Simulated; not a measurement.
# F6CoRb2Na, r2SCAN: a self-consistent calculation at fixed positions

Program: an electronic-structure code (development build), plane waves with its own PAW datasets. The cell is a known structure type with other elements put in, at an estimated volume. It was generated, and needn't be a real material.

## Input

Lengths are in Å, energies in eV and positions fractional. Keys for the starting density, mixing and convergence are left out.

```yaml
crystal:
  lattice:
    - [0.0, 5.882092, 0.0]
    - [5.882092, 0.0, 0.0]
    - [2.941046, 2.941046, -4.30591]
  atoms:
    - { symbol: F, position: [0.231, 0.231, 0.538] }
    - { symbol: F, position: [0.769, 0.769, 0.462] }
    - { symbol: Co, position: [0.0, 0.0, 0.0] }
    - { symbol: Rb, position: [0.75, 0.25, 0.5] }
    - { symbol: Rb, position: [0.25, 0.75, 0.5] }
    - { symbol: F, position: [0.221, 0.221, 0.0] }
    - { symbol: F, position: [0.221, 0.779, 0.0] }
    - { symbol: F, position: [0.779, 0.779, 0.0] }
    - { symbol: F, position: [0.779, 0.221, 0.0] }
    - { symbol: Na, position: [0.5, 0.5, 0.0] }
kpoints:
  mp_grid: { grid: [4, 4, 4], shift: [0.0, 0.0, 0.0] }
magnetization:
  spin_polarized: false
scf:
  occupations: { method: fermi_dirac }
  lower_state_search: "off"
hamiltonian:
  pseudopotentials: { kind: paw }
  xc: r2scan
basis:
  ecutwfc: 500
```

## Result

- Free energy: -18044.9328 eV per cell, -1804.4933 eV per atom (its zero depends on the PAW datasets)
- Energy extrapolated to zero smearing: -18044.9327 eV per cell
- Valence electrons: 86
- k-points at the start of the run: 13
- Spin: not polarised

Electrons near each atom are the smooth valence density's integral over a sphere (radii in Å: F 0.96, Co 1.39, Rb 1.40, Na 1.40). The spheres may overlap, only waves up to 11 Å⁻¹ are summed, and the values aren't ionic charges.

| Atom | Electrons |
|---|---|
| F 1 | 6.71 |
| F 2 | 6.71 |
| Co 3 | 17.72 |
| Rb 4 | 7.46 |
| Rb 5 | 7.46 |
| F 6 | 6.75 |
| F 7 | 6.75 |
| F 8 | 6.75 |
| F 9 | 6.75 |
| Na 10 | 8.34 |

Long-wave Fourier components of the smooth valence density, as the integral over the cell of the density times exp(-iG·r), in electrons:

| h k l | d, Å | Re | Im |
|---|---|---|---|
| 0 1 0 | 4.857 | 13.2 | 0.00 |
| 0 1 1 | 4.857 | 13.2 | 0.00 |
| 1 0 0 | 4.857 | 13.2 | 0.00 |
| 1 0 1 | 4.857 | 13.2 | 0.00 |
| 0 0 1 | 4.306 | 22.7 | 0.00 |
| 1 1 1 | 4.159 | 23.2 | 0.00 |
| 1 -1 0 | 4.159 | 23.2 | 0.00 |
| 1 1 0 | 2.991 | 17.2 | 0.00 |
| 1 1 2 | 2.991 | 17.2 | 0.00 |
| 1 -1 1 | 2.991 | 17.2 | 0.00 |
| 1 -1 -1 | 2.991 | 17.2 | 0.00 |
| 0 2 1 | 2.941 | 17.4 | 0.00 |
| 2 0 1 | 2.941 | 17.4 | 0.00 |
| 0 1 2 | 2.580 | 5.27 | 0.00 |

This state isn't known to be the ground state. Spin polarisation was switched off, and a magnetic state may lie much lower.
